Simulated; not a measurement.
# YGaNi4, HSE06: a self-consistent calculation at fixed positions

Program: an electronic-structure code (development build), plane waves with its own PAW datasets. The cell is a known structure type with other elements put in, at an estimated volume. It was generated, and needn't be a real material.

## Input

Lengths are in Å, energies in eV and positions fractional. Keys for the starting density, mixing and convergence are left out.

```yaml
crystal:
  lattice:
    - [0.0, 3.452052, 3.452052]
    - [3.452052, 0.0, 3.452052]
    - [3.452052, 3.452052, 0.0]
  atoms:
    - { symbol: "Y", position: [0.75, 0.75, 0.75], spin: 0.0 }
    - { symbol: Ga, position: [0.0, 0.0, 0.0], spin: 0.0 }
    - { symbol: Ni, position: [0.37437, 0.37437, 0.37437], spin: 2.0 }
    - { symbol: Ni, position: [0.87689, 0.37437, 0.37437], spin: 2.0 }
    - { symbol: Ni, position: [0.37437, 0.37437, 0.87689], spin: 2.0 }
    - { symbol: Ni, position: [0.37437, 0.87689, 0.37437], spin: 2.0 }
kpoints:
  mp_grid: { grid: [5, 5, 5], shift: [0, 0, 0] }
magnetization:
  spin_polarized: true
scf:
  occupations: { method: fermi_dirac }
hamiltonian:
  pseudopotentials: { kind: paw }
  xc: hse06
basis:
  ecutwfc: 420
```

## Result

- Free energy: -30987.5423 eV per cell, -5164.5904 eV per atom (its zero depends on the PAW datasets)
- Energy extrapolated to zero smearing: -30987.5127 eV per cell
- Valence electrons: 96
- k-points at the start of the run: 10
- Spin: collinear
- Total spin moment of the cell: about 3.3 μB

Electrons near each atom are the smooth valence density's integral over a sphere (radii in Å: Y 1.40, Ga 1.40, Ni 1.38). The spheres may overlap, only waves up to 11 Å⁻¹ are summed, and the values aren't ionic charges. The spin moments are the program's own, from other spheres that don't overlap.

| Atom | Electrons | Spin moment, μB |
|---|---|---|
| Y 1 | 8.98 | -0.06 |
| Ga 2 | 11.96 | 0.09 |
| Ni 3 | 17.93 | 0.88 |
| Ni 4 | 17.93 | 0.88 |
| Ni 5 | 17.93 | 0.88 |
| Ni 6 | 17.93 | 0.88 |

Long-wave Fourier components of the smooth valence density, as the integral over the cell of the density times exp(-iG·r), in electrons:

| h k l | d, Å | Re | Im |
|---|---|---|---|
| 0 0 1 | 3.986 | -10.9 | -14.9 |
| 0 1 0 | 3.986 | -10.9 | -14.9 |
| 1 0 0 | 3.986 | -10.9 | -14.9 |
| 1 1 1 | 3.986 | -10.9 | 14.9 |
| 0 1 1 | 3.452 | 3.22 | 0.00 |
| 1 0 1 | 3.452 | 3.25 | 0.00 |
| 1 1 0 | 3.452 | 3.25 | 0.00 |
| 0 1 -1 | 2.441 | 11.9 | 0.00 |
| 1 0 -1 | 2.441 | 12.0 | 0.00 |
| 1 1 2 | 2.441 | 12.0 | 0.00 |
| 1 2 1 | 2.441 | 12.0 | 0.00 |
| 1 -1 0 | 2.441 | 12.0 | 0.00 |
| 2 1 1 | 2.441 | 11.9 | 0.00 |
| 0 1 2 | 2.082 | 22.6 | -18.4 |

This state isn't known to be the ground state.
